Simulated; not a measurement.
# Ti3Cd2, PBE: a self-consistent calculation at fixed positions

Program: an electronic-structure code (development build), plane waves with its own PAW datasets. The cell is a crystal's, with a point defect. It was generated, and needn't be a real material.

## Input

Lengths are in Å, energies in eV and positions fractional. Keys for the starting density, mixing and convergence are left out.

```yaml
crystal:
  lattice:
    - [0.087124, 5.84038, 0.007467]
    - [2.872743, 0.043562, -0.000962]
    - [1.460406, 1.473132, -6.84294]
  atoms:
    - { symbol: Ti, position: [0.189201, 0.280096, 0.341524] }
    - { symbol: Ti, position: [0.325908, 0.651382, 0.63378] }
    - { symbol: Ti, position: [0.794328, 0.684292, 0.653665] }
    - { symbol: Cd, position: [0.010307, 0.944276, 0.0211] }
    - { symbol: Cd, position: [0.519479, 0.98875, 0.015645] }
kpoints:
  mp_grid: { grid: [3, 6, 3], shift: [0.0, 0.0, 0.0] }
magnetization:
  spin_polarized: false
scf:
  occupations: { method: fermi_dirac }
  lower_state_search: "off"
hamiltonian:
  pseudopotentials: { kind: paw }
  xc: pbe
basis:
  ecutwfc: 420
```

## Result

- Free energy: -24005.7098 eV per cell, -4801.1420 eV per atom (its zero depends on the PAW datasets)
- Energy extrapolated to zero smearing: -24005.5715 eV per cell
- Valence electrons: 76
- k-points at the start of the run: 28
- Spin: not polarised

Electrons near each atom are the smooth valence density's integral over a sphere (radii in Å: Ti 1.40, Cd 1.40). The spheres may overlap, only waves up to 11 Å⁻¹ are summed, and the values aren't ionic charges.

| Atom | Electrons |
|---|---|
| Ti 1 | 10.76 |
| Ti 2 | 10.76 |
| Ti 3 | 10.64 |
| Cd 4 | 18.79 |
| Cd 5 | 18.83 |

Long-wave Fourier components of the smooth valence density, as its integral over the cell times exp(-iG·r), in electrons:

| h k l | d, Å | Re | Im |
|---|---|---|---|
| 0 0 1 | 6.844 | 17.3 | 3.54 |
| 1 0 0 | 5.713 | 2.00 | -7.72 |
| 1 0 1 | 4.912 | -9.21 | 1.66 |
| 1 0 -1 | 3.999 | 7.47 | 10.1 |
| 0 0 2 | 3.422 | 21.5 | -14.8 |
| 1 0 2 | 3.245 | 5.05 | 4.81 |
| 2 0 0 | 2.857 | 10.5 | -0.45 |
| 2 0 1 | 2.853 | 22.3 | -14.4 |
| 0 1 1 | 2.811 | 15.4 | -5.26 |
| 0 1 0 | 2.810 | 16.9 | 10.4 |
| 1 0 -2 | 2.701 | -7.12 | -1.28 |
| 1 1 1 | 2.596 | 1.71 | 8.84 |
| 1 -1 0 | 2.535 | 6.31 | 2.35 |
| 1 1 0 | 2.508 | -6.41 | 2.79 |

This state isn't known to be the ground state.
